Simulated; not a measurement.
# Cl10Sb2, r2SCAN: a self-consistent calculation at fixed positions

Program: an electronic-structure code (development build), plane waves with its own PAW datasets. The cell is a crystal's, with a point defect. It was generated, and needn't be a real material. It carries a charge of +2 e.

## Input

Lengths are in Å, energies in eV and positions fractional. Keys for the starting density, mixing and convergence are left out.

```yaml
crystal:
  lattice:
    - [3.728176, 6.454957, 0.02215]
    - [-3.618092, 6.3914, 0.094943]
    - [-0.077846, 0.072297, 7.794573]
  atoms:
    - { symbol: Cl, position: [0.339035, 0.332982, 0.542521] }
    - { symbol: Cl, position: [0.659827, 0.678868, 0.053291] }
    - { symbol: Cl, position: [0.333888, 0.316434, 0.974163] }
    - { symbol: Cl, position: [0.671285, 0.670577, 0.455009] }
    - { symbol: Cl, position: [0.328975, 0.328494, 0.253705] }
    - { symbol: Sb, position: [0.657199, 0.65778, 0.761517] }
    - { symbol: Cl, position: [0.160817, 0.155196, 0.260541] }
    - { symbol: Sb, position: [0.850389, 0.304483, 0.745332] }
    - { symbol: Cl, position: [0.67905, 0.180814, 0.25159] }
    - { symbol: Cl, position: [0.846864, 0.838375, 0.755232] }
    - { symbol: Cl, position: [0.137228, 0.711749, 0.235041] }
    - { symbol: Cl, position: [0.284428, 0.860029, 0.752536] }
kpoints:
  mp_grid: { grid: [3, 3, 3], shift: [0.5, 0.5, 0.0] }
magnetization:
  spin_polarized: false
scf:
  occupations: { method: fermi_dirac }
  lower_state_search: "off"
hamiltonian:
  pseudopotentials: { kind: paw }
  xc: r2scan
total_charge: 2
basis:
  ecutwfc: 500
```

## Result

- Free energy: -23833.1279 eV per cell, -1986.0940 eV per atom (its zero depends on the PAW datasets)
- Energy extrapolated to zero smearing: -23833.0325 eV per cell
- Valence electrons: 98
- k-points at the start of the run: 14
- Spin: not polarised

Electrons near each atom are the smooth valence density's integral over a sphere (radii in Å: Cl 1.28, Sb 1.40). The spheres may overlap, only waves up to 11 Å⁻¹ are summed, and the values aren't ionic charges.

| Atom | Electrons |
|---|---|
| Cl 1 | 6.03 |
| Cl 2 | 6.17 |
| Cl 3 | 6.06 |
| Cl 4 | 6.08 |
| Cl 5 | 6.10 |
| Sb 6 | 13.49 |
| Cl 7 | 5.99 |
| Sb 8 | 12.91 |
| Cl 9 | 5.96 |
| Cl 10 | 6.11 |
| Cl 11 | 5.89 |
| Cl 12 | 6.10 |

Long-wave Fourier components of the smooth valence density, as the integral over the cell of the density times exp(-iG·r), in electrons:

| h k l | d, Å | Re | Im |
|---|---|---|---|
| 0 0 1 | 7.792 | 0.88 | 13.2 |
| 1 0 0 | 6.424 | -7.93 | 10.8 |
| 1 1 0 | 6.422 | -7.67 | -12.5 |
| 0 1 0 | 6.328 | -13.4 | -0.81 |
| 1 1 1 | 5.002 | 22.1 | 1.94 |
| 0 1 1 | 4.977 | -11.0 | -3.20 |
| 1 0 -1 | 4.977 | 21.1 | -1.21 |
| 1 0 1 | 4.937 | -22.2 | 1.28 |
| 1 1 -1 | 4.911 | -23.2 | -2.11 |
| 0 1 -1 | 4.850 | 11.2 | 6.98 |
| 0 0 2 | 3.896 | -31.2 | 0.03 |
| 2 1 0 | 3.727 | 28.8 | 1.37 |
| 1 -1 0 | 3.672 | 18.1 | -1.93 |
| 1 2 0 | 3.671 | 17.1 | 0.03 |

This state isn't known to be the ground state.
